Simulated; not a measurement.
# Nd2Ni2Mg10, PBE: a self-consistent calculation at fixed positions

Program: an electronic-structure code (development build), plane waves with its own PAW datasets. The cell is strained, with displaced atoms. It was generated, and needn't be a real material.

## Input

Lengths are in Å, energies in eV and positions fractional. Keys for the starting density, mixing and convergence are left out.

```yaml
crystal:
  lattice:
    - [4.607773, -0.00791, -0.028695]
    - [2.312699, -5.090157, -0.004443]
    - [0.088298, 0.027355, -14.077079]
  atoms:
    - { symbol: Nd, position: [0.581983, 0.787437, 0.765971] }
    - { symbol: Nd, position: [0.361702, 0.205214, 0.248582] }
    - { symbol: Ni, position: [0.32826, 0.373665, 0.738323] }
    - { symbol: Ni, position: [0.677503, 0.652672, 0.246546] }
    - { symbol: Mg, position: [0.930509, 0.204293, 0.858197] }
    - { symbol: Mg, position: [0.074209, 0.829756, 0.356744] }
    - { symbol: Mg, position: [0.058466, 0.845479, 0.149705] }
    - { symbol: Mg, position: [0.964321, 0.174242, 0.656471] }
    - { symbol: Mg, position: [0.164999, 0.567026, 0.906908] }
    - { symbol: Mg, position: [0.800882, 0.413946, 0.428406] }
    - { symbol: Mg, position: [0.761599, 0.394271, 0.087576] }
    - { symbol: Mg, position: [0.270094, 0.567504, 0.571286] }
    - { symbol: Mg, position: [0.507413, 0.992157, 0.99927] }
    - { symbol: Mg, position: [0.522085, 0.989064, 0.495747] }
kpoints:
  mp_grid: { grid: [4, 4, 2], shift: [0.5, 0.0, 0.0] }
magnetization:
  spin_polarized: false
scf:
  occupations: { method: fermi_dirac }
  lower_state_search: "off"
hamiltonian:
  pseudopotentials: { kind: paw }
  xc: pbe
basis:
  ecutwfc: 420
```

## Result

- Free energy: -45576.8959 eV per cell, -3255.4926 eV per atom (its zero depends on the PAW datasets)
- Energy extrapolated to zero smearing: -45576.1645 eV per cell
- Valence electrons: 164
- k-points at the start of the run: 16
- Spin: not polarised

Electrons near each atom are the smooth valence density's integral over a sphere (radii in Å: Nd 1.40, Ni 1.38, Mg 1.40). The spheres may overlap, only waves up to 11 Å⁻¹ are summed, and the values aren't ionic charges.

| Atom | Electrons |
|---|---|
| Nd 1 | 11.53 |
| Nd 2 | 11.52 |
| Ni 3 | 17.46 |
| Ni 4 | 17.41 |
| Mg 5 | 8.96 |
| Mg 6 | 8.92 |
| Mg 7 | 8.94 |
| Mg 8 | 8.93 |
| Mg 9 | 8.96 |
| Mg 10 | 8.87 |
| Mg 11 | 8.91 |
| Mg 12 | 8.90 |
| Mg 13 | 8.83 |
| Mg 14 | 8.83 |

Long-wave Fourier components of the smooth valence density, as its integral over the cell times exp(-iG·r), in electrons:

| h k l | d, Å | Re | Im |
|---|---|---|---|
| 0 0 1 | 14.076 | -0.17 | 0.12 |
| 0 0 2 | 7.038 | -30.4 | 0.52 |
| 0 1 0 | 5.086 | -12.8 | -1.07 |
| 0 1 -1 | 4.790 | -19.3 | 5.26 |
| 0 1 1 | 4.777 | 23.2 | -5.98 |
| 0 0 3 | 4.692 | -6.35 | -0.71 |
| 1 1 0 | 4.202 | -9.23 | -3.95 |
| 1 0 0 | 4.191 | -7.71 | -1.28 |
| 0 1 -2 | 4.130 | 16.5 | -1.77 |
| 0 1 2 | 4.115 | 8.00 | -1.14 |
| 1 1 1 | 4.038 | -17.8 | -0.01 |
| 1 0 1 | 4.032 | 24.0 | 2.68 |
| 1 1 -1 | 4.016 | 12.7 | -2.47 |
| 1 0 -1 | 4.003 | -19.5 | 5.33 |

This state isn't known to be the ground state.
